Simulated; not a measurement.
# Pr2Zn2Cu4, PBE: a self-consistent calculation at fixed positions

Program: an electronic-structure code (development build), plane waves with its own PAW datasets. The cell is disordered. It was generated, and needn't be a real material.

## Input

Lengths are in Å, energies in eV and positions fractional. Keys for the starting density, mixing and convergence are left out.

```yaml
crystal:
  lattice:
    - [5.159429, -1.237496, 0.229409]
    - [0.108594, 5.78338, -0.526048]
    - [-0.305714, -0.056466, 5.47915]
  atoms:
    - { symbol: Pr, position: [0.431951, 0.638899, 0.706258] }
    - { symbol: Pr, position: [0.865398, 0.375463, 0.948008] }
    - { symbol: Zn, position: [0.635498, 0.170897, 0.381835] }
    - { symbol: Zn, position: [0.170387, 0.171578, 0.48605] }
    - { symbol: Cu, position: [0.790109, 0.850045, 0.136989] }
    - { symbol: Cu, position: [0.315849, 0.801783, 0.232229] }
    - { symbol: Cu, position: [0.180184, 0.019446, 0.894473] }
    - { symbol: Cu, position: [0.926196, 0.624454, 0.469617] }
kpoints:
  mp_grid: { grid: [4, 3, 4], shift: [0.5, 0.0, 0.0] }
magnetization:
  spin_polarized: false
scf:
  occupations: { method: fermi_dirac }
  lower_state_search: "off"
hamiltonian:
  pseudopotentials: { kind: paw }
  xc: pbe
basis:
  ecutwfc: 420
```

## Result

- Free energy: -47006.0504 eV per cell, -5875.7563 eV per atom (its zero depends on the PAW datasets)
- Energy extrapolated to zero smearing: -47005.5612 eV per cell
- Valence electrons: 126
- k-points at the start of the run: 24
- Spin: not polarised

Electrons near each atom are the smooth valence density's integral over a sphere (radii in Å: Pr 1.40, Zn 1.40, Cu 1.40). The spheres may overlap, only waves up to 11 Å⁻¹ are summed, and the values aren't ionic charges.

| Atom | Electrons |
|---|---|
| Pr 1 | 10.45 |
| Pr 2 | 10.44 |
| Zn 3 | 11.28 |
| Zn 4 | 11.22 |
| Cu 5 | 18.53 |
| Cu 6 | 18.54 |
| Cu 7 | 18.43 |
| Cu 8 | 18.50 |

Long-wave Fourier components of the smooth valence density, as its integral over the cell times exp(-iG·r), in electrons:

| h k l | d, Å | Re | Im |
|---|---|---|---|
| 0 1 0 | 5.637 | 17.5 | 22.7 |
| 0 0 1 | 5.457 | -1.90 | -18.7 |
| 1 0 0 | 5.181 | 15.9 | -5.18 |
| 1 -1 0 | 4.316 | -3.31 | -16.8 |
| 0 1 -1 | 4.147 | 0.89 | 16.0 |
| 1 0 -1 | 3.818 | -13.0 | -4.66 |
| 0 1 1 | 3.728 | 36.8 | -4.22 |
| 1 0 1 | 3.699 | 12.2 | 2.96 |
| 1 -1 1 | 3.479 | 13.2 | 22.4 |
| 1 1 0 | 3.455 | -3.76 | -16.9 |
| 1 -1 -1 | 3.298 | 6.01 | -7.79 |
| 1 1 -1 | 3.040 | -3.43 | -17.8 |
| 0 2 0 | 2.818 | -11.6 | -9.06 |
| 1 1 1 | 2.812 | 29.4 | -7.26 |

This state isn't known to be the ground state.
